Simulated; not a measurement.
# KF6Bi, a composed functional: a self-consistent calculation at fixed positions

Program: an electronic-structure code (development build), plane waves with its own PAW datasets. The cell is a known structure type with other elements put in, at an estimated volume. It was generated, and needn't be a real material.

## Input

Lengths are in Å, energies in eV and positions fractional. Keys for the starting density, mixing and convergence are left out.

```yaml
crystal:
  lattice:
    - [3.924994, 2.266092, 2.730172]
    - [-3.924994, 2.266092, 2.730172]
    - [0.0, -4.532195, 2.730172]
  atoms:
    - { symbol: K, position: [0.5, 0.5, 0.5] }
    - { symbol: F, position: [0.716, 0.789, 0.103] }
    - { symbol: F, position: [0.103, 0.716, 0.789] }
    - { symbol: F, position: [0.789, 0.103, 0.716] }
    - { symbol: F, position: [0.284, 0.211, 0.897] }
    - { symbol: F, position: [0.897, 0.284, 0.211] }
    - { symbol: F, position: [0.211, 0.897, 0.284] }
    - { symbol: Bi, position: [0.0, 0.0, 0.0] }
kpoints:
  mp_grid: { grid: [4, 4, 4], shift: [0.5, 0.5, 0.5] }
magnetization:
  spin_polarized: false
scf:
  occupations: { method: gaussian, width: 0.0371 }
  lower_state_search: "off"
hamiltonian:
  pseudopotentials: { kind: paw }
  xc: { exchange: r2scan, correlation: pbesol }
basis:
  ecutwfc: 500
```

## Result

- Free energy: -18840.8167 eV per cell, -2355.1021 eV per atom (its zero depends on the PAW datasets)
- Energy extrapolated to zero smearing: -18840.8167 eV per cell
- Valence electrons: 66
- k-points at the start of the run: 12
- Spin: not polarised

Electrons near each atom are the smooth valence density's integral over a sphere (radii in Å: K 1.40, F 0.96, Bi 1.40). The spheres may overlap, only waves up to 11 Å⁻¹ are summed, and the values aren't ionic charges.

| Atom | Electrons |
|---|---|
| K 1 | 7.77 |
| F 2 | 6.78 |
| F 3 | 6.78 |
| F 4 | 6.78 |
| F 5 | 6.78 |
| F 6 | 6.78 |
| F 7 | 6.78 |
| Bi 8 | 13.73 |

Long-wave Fourier components of the smooth valence density, as the integral over the cell of the density times exp(-iG·r), in electrons:

| h k l | d, Å | Re | Im |
|---|---|---|---|
| 0 0 1 | 5.231 | 15.2 | 0.00 |
| 0 1 0 | 5.231 | 15.2 | 0.00 |
| 1 0 0 | 5.231 | 15.2 | 0.00 |
| 0 1 -1 | 3.925 | 12.6 | 0.00 |
| 1 0 -1 | 3.925 | 12.6 | 0.00 |
| 1 -1 0 | 3.925 | 12.6 | 0.00 |
| 0 1 1 | 3.508 | 16.9 | 0.00 |
| 1 0 1 | 3.508 | 16.9 | 0.00 |
| 1 1 0 | 3.508 | 16.9 | 0.00 |
| 1 1 -1 | 3.139 | 9.69 | 0.00 |
| 1 -1 1 | 3.139 | 9.69 | 0.00 |
| 1 -1 -1 | 3.139 | 9.69 | 0.00 |
| 1 1 1 | 2.730 | -21.9 | 0.00 |
| 0 0 2 | 2.616 | -4.30 | 0.00 |

This state isn't known to be the ground state.
